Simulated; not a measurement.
# Sb8Rh4, PBE: a self-consistent calculation at fixed positions

Program: an electronic-structure code (development build), plane waves with its own PAW datasets. The cell is strained, with displaced atoms. It was generated, and needn't be a real material.

## Input

Lengths are in Å, energies in eV and positions fractional. Keys for the starting density, mixing and convergence are left out.

```yaml
crystal:
  lattice:
    - [6.382342, 0.00929, 0.018012]
    - [0.009212, 6.332259, 0.014273]
    - [-2.894051, 0.008746, 5.777358]
  atoms:
    - { symbol: Sb, position: [0.161928, 0.623201, 0.359956] }
    - { symbol: Sb, position: [0.868821, 0.138445, 0.128166] }
    - { symbol: Sb, position: [0.845036, 0.352586, 0.604706] }
    - { symbol: Sb, position: [0.157433, 0.854004, 0.860084] }
    - { symbol: Sb, position: [0.348204, 0.374049, 0.180963] }
    - { symbol: Sb, position: [0.661985, 0.870617, 0.32928] }
    - { symbol: Sb, position: [0.651381, 0.665445, 0.841079] }
    - { symbol: Sb, position: [0.337762, 0.116829, 0.667084] }
    - { symbol: Rh, position: [0.296014, 0.003235, 0.302387] }
    - { symbol: Rh, position: [0.744257, 0.486292, 0.237287] }
    - { symbol: Rh, position: [0.739594, 0.970231, 0.739196] }
    - { symbol: Rh, position: [0.270939, 0.492544, 0.786765] }
kpoints:
  mp_grid: { grid: [3, 3, 3], shift: [0.0, 0.0, 0.0] }
magnetization:
  spin_polarized: false
scf:
  occupations: { method: fermi_dirac }
  lower_state_search: "off"
hamiltonian:
  pseudopotentials: { kind: paw }
  xc: pbe
basis:
  ecutwfc: 420
```

## Result

- Free energy: -77487.8878 eV per cell, -6457.3240 eV per atom (its zero depends on the PAW datasets)
- Energy extrapolated to zero smearing: -77487.8501 eV per cell
- Valence electrons: 188
- k-points at the start of the run: 14
- Spin: not polarised

Electrons near each atom are the smooth valence density's integral over a sphere (radii in Å: Sb 1.40, Rh 1.40). The spheres may overlap, only waves up to 11 Å⁻¹ are summed, and the values aren't ionic charges.

| Atom | Electrons |
|---|---|
| Sb 1 | 13.37 |
| Sb 2 | 13.34 |
| Sb 3 | 13.38 |
| Sb 4 | 13.37 |
| Sb 5 | 13.51 |
| Sb 6 | 13.40 |
| Sb 7 | 13.57 |
| Sb 8 | 13.48 |
| Rh 9 | 16.84 |
| Rh 10 | 16.88 |
| Rh 11 | 17.02 |
| Rh 12 | 16.73 |

Long-wave Fourier components of the smooth valence density, as its integral over the cell times exp(-iG·r), in electrons:

| h k l | d, Å | Re | Im |
|---|---|---|---|
| 0 1 0 | 6.332 | 1.80 | 2.26 |
| 0 0 1 | 5.785 | -2.65 | -1.94 |
| 1 0 0 | 5.714 | -6.32 | -0.90 |
| 1 0 -1 | 5.459 | -0.90 | 0.49 |
| 0 1 1 | 4.281 | -10.3 | 8.85 |
| 0 1 -1 | 4.262 | 2.73 | -2.38 |
| 1 1 0 | 4.252 | -4.44 | -0.78 |
| 1 -1 0 | 4.233 | -0.25 | 5.43 |
| 1 1 -1 | 4.135 | 32.1 | 6.25 |
| 1 -1 -1 | 4.134 | 35.1 | 0.25 |
| 1 0 1 | 3.382 | 2.10 | 1.44 |
| 1 0 -2 | 3.223 | -3.45 | 7.06 |
| 2 0 -1 | 3.187 | -2.00 | -0.55 |
| 0 2 0 | 3.166 | 33.4 | 7.33 |

This state isn't known to be the ground state.
